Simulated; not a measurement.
# NaBeH3, BLYP: a self-consistent calculation at fixed positions

Program: an electronic-structure code (development build), plane waves with its own PAW datasets. The cell is strained, with displaced atoms. It was generated, and needn't be a real material.

## Input

Lengths are in Å, energies in eV and positions fractional. Keys for the starting density, mixing and convergence are left out.

```yaml
crystal:
  lattice:
    - [3.27755, 0.003303, -0.002063]
    - [0.003303, 3.280318, 0.000802]
    - [-0.002063, 0.000802, 3.281584]
  atoms:
    - { symbol: Na, position: [0.503201, 0.489539, 0.503715] }
    - { symbol: Be, position: [0.974447, 0.000914, 0.008738] }
    - { symbol: H, position: [0.032908, 0.996571, 0.484918] }
    - { symbol: H, position: [0.50566, 0.999983, 0.99578] }
    - { symbol: H, position: [0.994412, 0.520365, 0.000242] }
kpoints:
  mp_grid: { grid: [6, 6, 6], shift: [0.0, 0.0, 0.0] }
magnetization:
  spin_polarized: false
scf:
  occupations: { method: fermi_dirac, width: 0.0265 }
  lower_state_search: "off"
hamiltonian:
  pseudopotentials: { kind: paw }
  xc: blyp
basis:
  ecutwfc: 420
```

## Result

- Free energy: -1630.3965 eV per cell, -326.0793 eV per atom (its zero depends on the PAW datasets)
- Energy extrapolated to zero smearing: -1630.3965 eV per cell
- Valence electrons: 14
- k-points at the start of the run: 112
- Spin: not polarised

Electrons near each atom are the smooth valence density's integral over a sphere (radii in Å: Na 1.40, Be 1.31, H 0.66). The spheres may overlap, only waves up to 11 Å⁻¹ are summed, and the values aren't ionic charges.

| Atom | Electrons |
|---|---|
| Na 1 | 8.46 |
| Be 2 | 2.22 |
| H 3 | 0.74 |
| H 4 | 0.74 |
| H 5 | 0.74 |

Long-wave Fourier components of the smooth valence density, as its integral over the cell times exp(-iG·r), in electrons:

| h k l | d, Å | Re | Im |
|---|---|---|---|
| 0 0 1 | 3.282 | -5.41 | 0.05 |
| 0 1 0 | 3.280 | -5.39 | -0.33 |
| 1 0 0 | 3.277 | -5.44 | 0.17 |
| 1 1 0 | 2.321 | 5.41 | 0.32 |
| 0 1 1 | 2.321 | 5.43 | 0.26 |
| 1 0 -1 | 2.321 | 5.45 | 0.37 |
| 0 1 -1 | 2.319 | 5.41 | 0.68 |
| 1 0 1 | 2.317 | 5.41 | -0.13 |
| 1 -1 0 | 2.316 | 5.39 | -0.67 |
| 1 1 -1 | 1.895 | -6.49 | -0.08 |
| 1 1 1 | 1.894 | -6.52 | 0.00 |
| 1 -1 -1 | 1.893 | -6.48 | 0.45 |
| 1 -1 1 | 1.891 | -6.48 | 0.53 |
| 0 0 2 | 1.641 | 5.50 | -0.11 |

This state isn't known to be the ground state.
